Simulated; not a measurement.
# Be2Cu2P2Bi2, a composed functional: a self-consistent calculation at fixed positions

Program: an electronic-structure code (development build), plane waves with its own PAW datasets. The cell is a known structure type with other elements put in, at an estimated volume. It was generated, and needn't be a real material.

## Input

Lengths are in Å, energies in eV and positions fractional. Keys for the starting density, mixing and convergence are left out.

```yaml
crystal:
  lattice:
    - [3.973682, 0.0, 0.0]
    - [0.0, 3.973682, 0.0]
    - [0.0, 0.0, 8.624126]
  atoms:
    - { symbol: Be, position: [0.25, 0.25, 0.66362] }
    - { symbol: Be, position: [0.75, 0.75, 0.33638] }
    - { symbol: Cu, position: [0.75, 0.25, 0.0] }
    - { symbol: Cu, position: [0.25, 0.75, 0.0] }
    - { symbol: P, position: [0.25, 0.25, 0.1784] }
    - { symbol: P, position: [0.75, 0.75, 0.8216] }
    - { symbol: Bi, position: [0.75, 0.25, 0.5] }
    - { symbol: Bi, position: [0.25, 0.75, 0.5] }
kpoints:
  mp_grid: { grid: [5, 5, 2], shift: [0.5, 0.5, 0.0] }
magnetization:
  spin_polarized: false
scf:
  occupations: { method: fermi_dirac }
  lower_state_search: "off"
hamiltonian:
  pseudopotentials: { kind: paw }
  xc: { exchange: pbe, correlation: vwn5 }
basis:
  ecutwfc: 420
```

## Result

- Free energy: -40031.0276 eV per cell, -5003.8785 eV per atom (its zero depends on the PAW datasets)
- Energy extrapolated to zero smearing: -40030.9672 eV per cell
- Valence electrons: 82
- k-points at the start of the run: 12
- Spin: not polarised

Electrons near each atom are the smooth valence density's integral over a sphere (radii in Å: Be 1.31, Cu 1.40, P 1.39, Bi 1.40). The spheres may overlap, only waves up to 11 Å⁻¹ are summed, and the values aren't ionic charges.

| Atom | Electrons |
|---|---|
| Be 1 | 1.97 |
| Be 2 | 1.97 |
| Cu 3 | 18.42 |
| Cu 4 | 18.42 |
| P 5 | 4.42 |
| P 6 | 4.42 |
| Bi 7 | 13.37 |
| Bi 8 | 13.37 |

Long-wave Fourier components of the smooth valence density, as its integral over the cell times exp(-iG·r), in electrons:

| h k l | d, Å | Re | Im |
|---|---|---|---|
| 0 0 1 | 8.624 | 11.4 | 0.00 |
| 0 0 2 | 4.312 | 49.6 | 0.00 |
| 0 1 1 | 3.609 | -3.18 | 0.00 |
| 0 1 -1 | 3.609 | 3.18 | 0.00 |
| 1 0 1 | 3.609 | -3.18 | 0.00 |
| 1 0 -1 | 3.609 | 3.18 | 0.00 |
| 0 1 2 | 2.922 | -3.66 | 0.00 |
| 0 1 -2 | 2.922 | 3.66 | 0.00 |
| 1 0 2 | 2.922 | -3.66 | 0.00 |
| 1 0 -2 | 2.922 | 3.66 | 0.00 |
| 0 0 3 | 2.875 | 11.3 | 0.00 |
| 1 1 0 | 2.810 | 39.1 | 0.00 |
| 1 -1 0 | 2.810 | -39.1 | 0.00 |
| 1 1 1 | 2.672 | 13.0 | 0.00 |

This state isn't known to be the ground state.
